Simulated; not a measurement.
# Lu2ClP, r2SCAN: a self-consistent calculation at fixed positions

Program: an electronic-structure code (development build), plane waves with its own PAW datasets. The cell is a known structure type with other elements put in, at an estimated volume, with no exact symmetry. It was generated, and needn't be a real material.

## Input

Lengths are in Å, energies in eV and positions fractional. Keys for the starting density, mixing and convergence are left out.

```yaml
crystal:
  lattice:
    - [4.01677665, 0.0490965, -0.02213811]
    - [-1.96586966, 3.57657461, 0.09146372]
    - [-2.0322085, 1.33514043, 7.13547618]
  atoms:
    - { symbol: Lu, position: [0.228676, 0.772634, 0.685712] }
    - { symbol: Lu, position: [0.771183, 0.236058, 0.307464] }
    - { symbol: Cl, position: [0.998015, 0.998608, 0.001198] }
    - { symbol: P, position: [0.504937, 0.495, 0.494989] }
kpoints:
  mp_grid: { grid: [5, 5, 3], shift: [0.0, 0.5, 0.0] }
magnetization:
  spin_polarized: false
scf:
  occupations: { method: fermi_dirac, width: 0.0171 }
  lower_state_search: "off"
hamiltonian:
  pseudopotentials: { kind: paw }
  xc: r2scan
basis:
  ecutwfc: 500
```

## Result

- Free energy: -31335.9825 eV per cell, -7833.9956 eV per atom (its zero depends on the PAW datasets)
- Energy extrapolated to zero smearing: -31335.9823 eV per cell
- Valence electrons: 62
- k-points at the start of the run: 38
- Spin: not polarised

Electrons near each atom are the smooth valence density's integral over a sphere (radii in Å: Lu 1.40, Cl 1.28, P 1.39). The spheres may overlap, only waves up to 11 Å⁻¹ are summed, and the values aren't ionic charges.

| Atom | Electrons |
|---|---|
| Lu 1 | 22.83 |
| Lu 2 | 22.84 |
| Cl 3 | 6.18 |
| P 4 | 4.79 |

Long-wave Fourier components of the smooth valence density, as its integral over the cell times exp(-iG·r), in electrons:

| h k l | d, Å | Re | Im |
|---|---|---|---|
| 0 0 1 | 7.092 | -15.4 | -0.56 |
| 0 0 2 | 3.546 | -20.0 | -1.07 |
| 0 1 0 | 3.521 | 6.14 | -0.17 |
| 1 0 0 | 3.502 | 6.79 | 0.14 |
| 0 1 1 | 3.455 | -29.0 | 0.38 |
| 1 -1 -1 | 3.443 | 6.77 | 0.30 |
| 1 0 -1 | 3.350 | -28.9 | 0.68 |
| 1 -1 0 | 3.269 | -28.7 | -1.09 |
| 1 0 1 | 2.965 | 34.8 | 0.67 |
| 1 -1 -2 | 2.950 | 34.6 | -0.60 |
| 0 1 -1 | 2.920 | 34.6 | -1.39 |
| 0 1 2 | 2.810 | 21.7 | 0.13 |
| 1 0 -2 | 2.707 | 20.6 | -0.59 |
| 1 -1 1 | 2.649 | 20.3 | 0.97 |

This state isn't known to be the ground state.
